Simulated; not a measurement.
# Sr9Sc3, r2SCAN +U: a self-consistent calculation at fixed positions

Program: an electronic-structure code (development build), plane waves with its own PAW datasets. The cell is a known structure type with other elements put in, at an estimated volume. It was generated, and needn't be a real material.

## Input

Lengths are in Å, energies in eV and positions fractional. Keys for the starting density, mixing and convergence are left out.

```yaml
crystal:
  lattice:
    - [6.372576, 0.0, 0.0]
    - [-3.186288, 5.518814, 0.0]
    - [-3.186288, 1.839605, 10.158824]
  atoms:
    - { symbol: Sr, position: [0.595, 0.405, 0.246] }
    - { symbol: Sr, position: [0.595, 0.944, 0.246] }
    - { symbol: Sr, position: [0.056, 0.405, 0.246] }
    - { symbol: Sr, position: [0.405, 0.595, 0.754] }
    - { symbol: Sr, position: [0.944, 0.595, 0.754] }
    - { symbol: Sr, position: [0.405, 0.056, 0.754] }
    - { symbol: Sr, position: [0.334, 0.666, 0.002] }
    - { symbol: Sr, position: [0.666, 0.334, 0.998] }
    - { symbol: Sc, position: [0.0, 0.0, 0.0] }
    - { symbol: Sr, position: [0.5, 0.5, 0.5] }
    - { symbol: Sc, position: [0.142, 0.858, 0.426] }
    - { symbol: Sc, position: [0.858, 0.142, 0.574] }
kpoints:
  mp_grid: { grid: [4, 4, 2], shift: [0.0, 0.0, 0.0] }
magnetization:
  spin_polarized: false
scf:
  occupations: { method: fermi_dirac, width: 0.0281 }
  lower_state_search: "off"
hamiltonian:
  pseudopotentials: { kind: paw }
  xc: r2scan
  hubbard:
    projectors: all-electron-ortho-atomic
    sites: [{ species: Sc, l: d, u_eff: 3.08 }]
basis:
  ecutwfc: 500
```

## Result

- Free energy: -38396.3773 eV per cell, -3199.6981 eV per atom (its zero depends on the PAW datasets)
- Energy extrapolated to zero smearing: -38396.3515 eV per cell
- Valence electrons: 123
- k-points at the start of the run: 14
- Spin: not polarised

Electrons near each atom are the smooth valence density's integral over a sphere (radii in Å: Sr 1.40, Sc 1.40). The spheres may overlap, only waves up to 11 Å⁻¹ are summed, and the values aren't ionic charges.

| Atom | Electrons |
|---|---|
| Sr 1 | 8.33 |
| Sr 2 | 8.33 |
| Sr 3 | 8.33 |
| Sr 4 | 8.33 |
| Sr 5 | 8.33 |
| Sr 6 | 8.33 |
| Sr 7 | 8.35 |
| Sr 8 | 8.35 |
| Sc 9 | 9.04 |
| Sr 10 | 8.21 |
| Sc 11 | 9.11 |
| Sc 12 | 9.11 |

Eigenvalues of the Hubbard occupation matrices (for one spin):

- Sc 9 3d: 0.11 0.12 0.12 0.14 0.15
- Sc 11 3d: 0.06 0.06 0.15 0.21 0.21
- Sc 12 3d: 0.06 0.06 0.15 0.21 0.21

Long-wave Fourier components of the smooth valence density, as its integral over the cell times exp(-iG·r), in electrons:

| h k l | d, Å | Re | Im |
|---|---|---|---|
| 0 0 1 | 10.159 | 2.45 | 0.00 |
| 0 1 0 | 5.431 | -5.88 | 0.00 |
| 1 0 0 | 5.431 | -5.88 | 0.00 |
| 1 -1 -1 | 5.431 | -5.88 | 0.00 |
| 0 1 1 | 5.189 | -6.59 | 0.00 |
| 1 0 -1 | 5.189 | -6.59 | 0.00 |
| 1 -1 0 | 5.189 | -6.60 | 0.00 |
| 0 0 2 | 5.079 | -2.84 | 0.00 |
| 0 1 -1 | 4.470 | 3.39 | 0.00 |
| 1 0 1 | 4.470 | 3.39 | 0.00 |
| 1 -1 -2 | 4.470 | 3.39 | 0.00 |
| 1 -1 1 | 4.091 | 0.14 | 0.00 |
| 0 1 2 | 4.091 | 0.14 | 0.00 |
| 1 0 -2 | 4.091 | 0.14 | 0.00 |

This state isn't known to be the ground state.
